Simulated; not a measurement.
# CsTa3O10Ca2, r2SCAN: a self-consistent calculation at fixed positions

Program: an electronic-structure code (development build), plane waves with its own PAW datasets. The cell is strained, with displaced atoms. It was generated, and needn't be a real material.

## Input

Lengths are in Å, energies in eV and positions fractional. Keys for the starting density, mixing and convergence are left out.

```yaml
crystal:
  lattice:
    - [4.00334245, -0.00931446, 0.03970597]
    - [-0.00931446, 3.98578603, -0.01906184]
    - [0.15666905, -0.07521289, 15.53855578]
  atoms:
    - { symbol: Cs, position: [0.51057062, 0.49328244, 0.50769421] }
    - { symbol: Ta, position: [0.98227905, 0.99627524, 0.99966876] }
    - { symbol: Ta, position: [0.98791084, 0.0022033, 0.27541197] }
    - { symbol: Ta, position: [0.00812462, 0.99548869, 0.71708744] }
    - { symbol: O, position: [0.00229615, 0.50754046, 0.25456204] }
    - { symbol: O, position: [0.52059585, 0.99251096, 0.25335461] }
    - { symbol: O, position: [0.98172104, 0.48157383, 0.74861002] }
    - { symbol: O, position: [0.51267332, 0.99696574, 0.74005219] }
    - { symbol: O, position: [0.00994623, 0.00254479, 0.12548623] }
    - { symbol: O, position: [0.00620358, 0.00860014, 0.87282606] }
    - { symbol: O, position: [0.98989289, 0.98711105, 0.3968729] }
    - { symbol: O, position: [0.99725296, 0.99552087, 0.60712648] }
    - { symbol: Ca, position: [0.50182999, 0.5144823, 0.14691583] }
    - { symbol: Ca, position: [0.49054504, 0.51243783, 0.85017129] }
    - { symbol: O, position: [0.00859377, 0.50836023, 0.0008823] }
    - { symbol: O, position: [0.51199832, 0.99207664, 0.99949902] }
kpoints:
  mp_grid: { grid: [5, 5, 2], shift: [0.5, 0.0, 0.5] }
magnetization:
  spin_polarized: false
scf:
  occupations: { method: fermi_dirac }
  lower_state_search: "off"
hamiltonian:
  pseudopotentials: { kind: paw }
  xc: r2scan
basis:
  ecutwfc: 500
```

## Result

- Free energy: -44871.4143 eV per cell, -2804.4634 eV per atom (its zero depends on the PAW datasets)
- Energy extrapolated to zero smearing: -44871.4143 eV per cell
- Valence electrons: 128
- k-points at the start of the run: 25
- Spin: not polarised

Electrons near each atom are the smooth valence density's integral over a sphere (radii in Å: Cs 1.40, Ta 1.40, O 0.95, Ca 1.40). The spheres may overlap, only waves up to 11 Å⁻¹ are summed, and the values aren't ionic charges.

| Atom | Electrons |
|---|---|
| Cs 1 | 6.68 |
| Ta 2 | 11.94 |
| Ta 3 | 11.68 |
| Ta 4 | 12.05 |
| O 5 | 5.80 |
| O 6 | 5.81 |
| O 7 | 5.78 |
| O 8 | 5.79 |
| O 9 | 5.75 |
| O 10 | 5.73 |
| O 11 | 5.65 |
| O 12 | 5.84 |
| Ca 13 | 8.29 |
| Ca 14 | 8.28 |
| O 15 | 5.81 |
| O 16 | 5.82 |

Long-wave Fourier components of the smooth valence density, as its integral over the cell times exp(-iG·r), in electrons:

| h k l | d, Å | Re | Im |
|---|---|---|---|
| 0 0 1 | 15.536 | 21.1 | 0.57 |
| 0 0 2 | 7.768 | -16.4 | -2.02 |
| 0 0 3 | 5.179 | 8.92 | 0.88 |
| 1 0 0 | 4.003 | 27.7 | 2.78 |
| 0 1 0 | 3.986 | 27.7 | 2.02 |
| 1 0 1 | 3.895 | 2.08 | -0.49 |
| 0 0 4 | 3.884 | 24.7 | 0.57 |
| 0 1 -1 | 3.869 | -0.47 | 0.98 |
| 1 0 -1 | 3.858 | -0.03 | 0.05 |
| 0 1 1 | 3.852 | 1.62 | 0.72 |
| 1 0 2 | 3.587 | -4.80 | 0.00 |
| 0 1 -2 | 3.560 | -4.60 | 1.06 |
| 0 1 2 | 3.532 | -4.35 | -0.49 |
| 1 0 -2 | 3.530 | -4.32 | -0.65 |

This state isn't known to be the ground state.
